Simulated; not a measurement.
# Nd2Cu2B2, r2SCAN +U: a self-consistent calculation at fixed positions

Program: an electronic-structure code (development build), plane waves with its own PAW datasets. The cell is a known structure type with other elements put in, then strained and with its atoms displaced. It was generated, and needn't be a real material.

## Input

Lengths are in Å, energies in eV and positions fractional. Keys for the starting density, mixing and convergence are left out.

```yaml
crystal:
  lattice:
    - [3.930539, 0.015423, 0.001037]
    - [-1.951913, 3.366028, 0.001873]
    - [0.001928, 0.005132, 7.28889]
  atoms:
    - { symbol: Nd, position: [0.029671, 0.014941, 0.004911] }
    - { symbol: Nd, position: [0.975835, 0.981096, 0.511359] }
    - { symbol: Cu, position: [0.320685, 0.680652, 0.256773] }
    - { symbol: Cu, position: [0.649369, 0.306254, 0.753419] }
    - { symbol: B, position: [0.315981, 0.661223, 0.752281] }
    - { symbol: B, position: [0.698639, 0.332426, 0.25156] }
kpoints:
  mp_grid: { grid: [5, 5, 3], shift: [0.0, 0.0, 0.5] }
magnetization:
  spin_polarized: false
scf:
  occupations: { method: fermi_dirac }
hamiltonian:
  pseudopotentials: { kind: paw }
  xc: r2scan
  hubbard:
    projectors: all-electron-ortho-atomic
    sites:
      - { species: Cu, l: d, u_eff: 4.66 }
      - { species: Nd, l: f, u_eff: 2.57 }
basis:
  ecutwfc: 500
```

## Result

- Free energy: -28256.6447 eV per cell, -4709.4408 eV per atom (its zero depends on the PAW datasets)
- Energy extrapolated to zero smearing: -28256.5062 eV per cell
- Valence electrons: 72
- k-points at the start of the run: 38
- Spin: not polarised

Electrons near each atom are the smooth valence density's integral over a sphere (radii in Å: Nd 1.40, Cu 1.40, B 1.15). The spheres may overlap, only waves up to 11 Å⁻¹ are summed, and the values aren't ionic charges.

| Atom | Electrons |
|---|---|
| Nd 1 | 11.55 |
| Nd 2 | 11.54 |
| Cu 3 | 18.94 |
| Cu 4 | 18.95 |
| B 5 | 2.59 |
| B 6 | 2.58 |

Eigenvalues of the Hubbard occupation matrices (for one spin):

- Nd 1 4f: 0.01 0.01 0.01 0.02 0.03 0.55 0.99
- Nd 2 4f: 0.01 0.01 0.01 0.03 0.03 0.54 0.99
- Cu 3 3d: 0.96 0.97 0.97 0.97 0.98
- Cu 4 3d: 0.96 0.96 0.97 0.98 0.98

Long-wave Fourier components of the smooth valence density, as its integral over the cell times exp(-iG·r), in electrons:

| h k l | d, Å | Re | Im |
|---|---|---|---|
| 0 0 1 | 7.289 | -0.35 | 0.50 |
| 0 0 2 | 3.644 | -19.2 | 0.44 |
| 1 0 0 | 3.408 | -2.03 | -1.70 |
| 1 -1 0 | 3.385 | -5.43 | -1.27 |
| 0 1 0 | 3.374 | 1.37 | -0.34 |
| 1 0 1 | 3.088 | -22.6 | -3.74 |
| 1 0 -1 | 3.086 | 22.7 | 0.78 |
| 1 -1 -1 | 3.070 | -21.1 | -3.25 |
| 1 -1 1 | 3.070 | 21.6 | 0.10 |
| 0 1 1 | 3.063 | 24.8 | -0.94 |
| 0 1 -1 | 3.060 | -24.5 | -3.60 |
| 1 0 2 | 2.491 | 24.5 | -0.75 |
| 1 0 -2 | 2.488 | 23.2 | 2.86 |
| 1 -1 -2 | 2.480 | 27.0 | 2.57 |

This state isn't known to be the ground state.
